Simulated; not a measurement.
# Au2Bi4La2, PBE: a self-consistent calculation at fixed positions

Program: an electronic-structure code (development build), plane waves with its own PAW datasets. The cell is a known structure type with other elements put in, then strained and with its atoms displaced. It was generated, and needn't be a real material.

## Input

Lengths are in Å, energies in eV and positions fractional. Keys for the starting density, mixing and convergence are left out.

```yaml
crystal:
  lattice:
    - [4.631839, 0.060039, -0.053548]
    - [0.060039, 4.493818, 0.017623]
    - [-0.125928, 0.041444, 11.041831]
  atoms:
    - { symbol: Au, position: [0.718118, 0.210549, 0.003063] }
    - { symbol: Au, position: [0.222523, 0.770559, 0.988624] }
    - { symbol: Bi, position: [0.264988, 0.321962, 0.192667] }
    - { symbol: Bi, position: [0.683964, 0.74582, 0.803369] }
    - { symbol: La, position: [0.249338, 0.21994, 0.72371] }
    - { symbol: La, position: [0.717183, 0.73437, 0.216829] }
    - { symbol: Bi, position: [0.751543, 0.256465, 0.506157] }
    - { symbol: Bi, position: [0.266088, 0.751738, 0.487187] }
kpoints:
  mp_grid: { grid: [4, 4, 2], shift: [0.0, 0.0, 0.5] }
magnetization:
  spin_polarized: false
scf:
  occupations: { method: fermi_dirac, width: 0.0149 }
  lower_state_search: "off"
hamiltonian:
  pseudopotentials: { kind: paw }
  xc: pbe
basis:
  ecutwfc: 420
```

## Result

- Free energy: -88388.7383 eV per cell, -11048.5923 eV per atom (its zero depends on the PAW datasets)
- Energy extrapolated to zero smearing: -88388.7375 eV per cell
- Valence electrons: 120
- k-points at the start of the run: 16
- Spin: not polarised

Electrons near each atom are the smooth valence density's integral over a sphere (radii in Å: Au 1.40, Bi 1.40, La 1.40). The spheres may overlap, only waves up to 11 Å⁻¹ are summed, and the values aren't ionic charges.

| Atom | Electrons |
|---|---|
| Au 1 | 17.73 |
| Au 2 | 17.73 |
| Bi 3 | 12.98 |
| Bi 4 | 12.92 |
| La 5 | 8.25 |
| La 6 | 8.27 |
| Bi 7 | 12.87 |
| Bi 8 | 12.86 |

Long-wave Fourier components of the smooth valence density, as its integral over the cell times exp(-iG·r), in electrons:

| h k l | d, Å | Re | Im |
|---|---|---|---|
| 0 0 1 | 11.039 | 18.3 | 0.56 |
| 0 0 2 | 5.520 | 23.4 | -3.51 |
| 1 0 0 | 4.630 | -8.40 | -1.07 |
| 0 1 0 | 4.493 | 0.87 | 1.52 |
| 1 0 -1 | 4.305 | 5.26 | 3.21 |
| 1 0 1 | 4.235 | -8.22 | 0.19 |
| 0 1 1 | 4.173 | -3.03 | 8.58 |
| 0 1 -1 | 4.149 | 10.5 | -3.10 |
| 0 0 3 | 3.680 | -8.91 | -0.07 |
| 1 0 -2 | 3.588 | 9.88 | 1.79 |
| 1 0 2 | 3.507 | -3.02 | -0.34 |
| 0 1 2 | 3.498 | -7.81 | 1.74 |
| 0 1 -2 | 3.470 | 22.5 | -3.33 |
| 1 1 0 | 3.268 | 17.2 | 3.14 |

This state isn't known to be the ground state.
